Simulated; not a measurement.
# Br2ZnS4, Hartree-Fock: a self-consistent calculation at fixed positions

Program: an electronic-structure code (development build), plane waves with its own PAW datasets. The cell is a known structure type with other elements put in, at an estimated volume. It was generated, and needn't be a real material.

## Input

Lengths are in Å, energies in eV and positions fractional. Keys for the starting density, mixing and convergence are left out.

```yaml
crystal:
  lattice:
    - [0.0, 5.718357, 0.0]
    - [5.718357, 0.0, 0.0]
    - [2.859178, 2.859178, -5.716489]
  atoms:
    - { symbol: Br, position: [0.5, 0.5, 0.0] }
    - { symbol: Br, position: [0.75, 0.25, 0.5] }
    - { symbol: Zn, position: [0.0, 0.0, 0.0] }
    - { symbol: S, position: [0.375, 0.375, 0.75] }
    - { symbol: S, position: [0.625, 0.125, 0.25] }
    - { symbol: S, position: [0.875, 0.875, 0.75] }
    - { symbol: S, position: [0.125, 0.625, 0.25] }
kpoints:
  mp_grid: { grid: [2, 2, 2], shift: [0, 0, 0] }
magnetization:
  spin_polarized: false
scf:
  occupations: { method: fermi_dirac }
hamiltonian:
  pseudopotentials: { kind: paw }
  xc: hf
basis:
  ecutwfc: 420
```

## Result

The hybrid ran on the mesh above. Its free energy and density were then corrected to a 4×4×3 mesh, by adding the change that a PBE run showed between the two meshes.

- Free energy: -12308.5732 eV per cell, -1758.3676 eV per atom (its zero depends on the PAW datasets)
- Valence electrons: 50
- k-points at the start of the run: 4
- Spin: not polarised

Electrons near each atom are the smooth valence density's integral over a sphere (radii in Å: Br 1.40, Zn 1.40, S 1.32). The spheres may overlap, only waves up to 11 Å⁻¹ are summed, and the values aren't ionic charges.

| Atom | Electrons |
|---|---|
| Br 1 | 6.21 |
| Br 2 | 6.21 |
| Zn 3 | 11.01 |
| S 4 | 5.09 |
| S 5 | 5.09 |
| S 6 | 5.09 |
| S 7 | 5.09 |

Long-wave Fourier components of the smooth valence density, as its integral over the cell times exp(-iG·r), in electrons:

| h k l | d, Å | Re | Im |
|---|---|---|---|
| 0 0 1 | 5.716 | 10.4 | 0.00 |
| 0 1 0 | 5.114 | 5.21 | -4.94 |
| 0 1 1 | 5.114 | 5.21 | 4.94 |
| 1 0 0 | 5.114 | 5.21 | 4.94 |
| 1 0 1 | 5.114 | 5.21 | -4.94 |
| 1 -1 0 | 4.043 | 9.40 | 0.00 |
| 1 1 1 | 4.043 | 9.40 | 0.00 |
| 1 1 0 | 3.301 | 15.4 | 11.8 |
| 1 -1 1 | 3.301 | 15.4 | 11.8 |
| 1 -1 -1 | 3.301 | 15.4 | -11.8 |
| 1 1 2 | 3.301 | 15.4 | -11.8 |
| 0 1 -1 | 3.171 | 5.84 | 2.63 |
| 1 0 -1 | 3.171 | 5.84 | -2.64 |
| 0 1 2 | 3.171 | 5.84 | -2.64 |

This state isn't known to be the ground state.
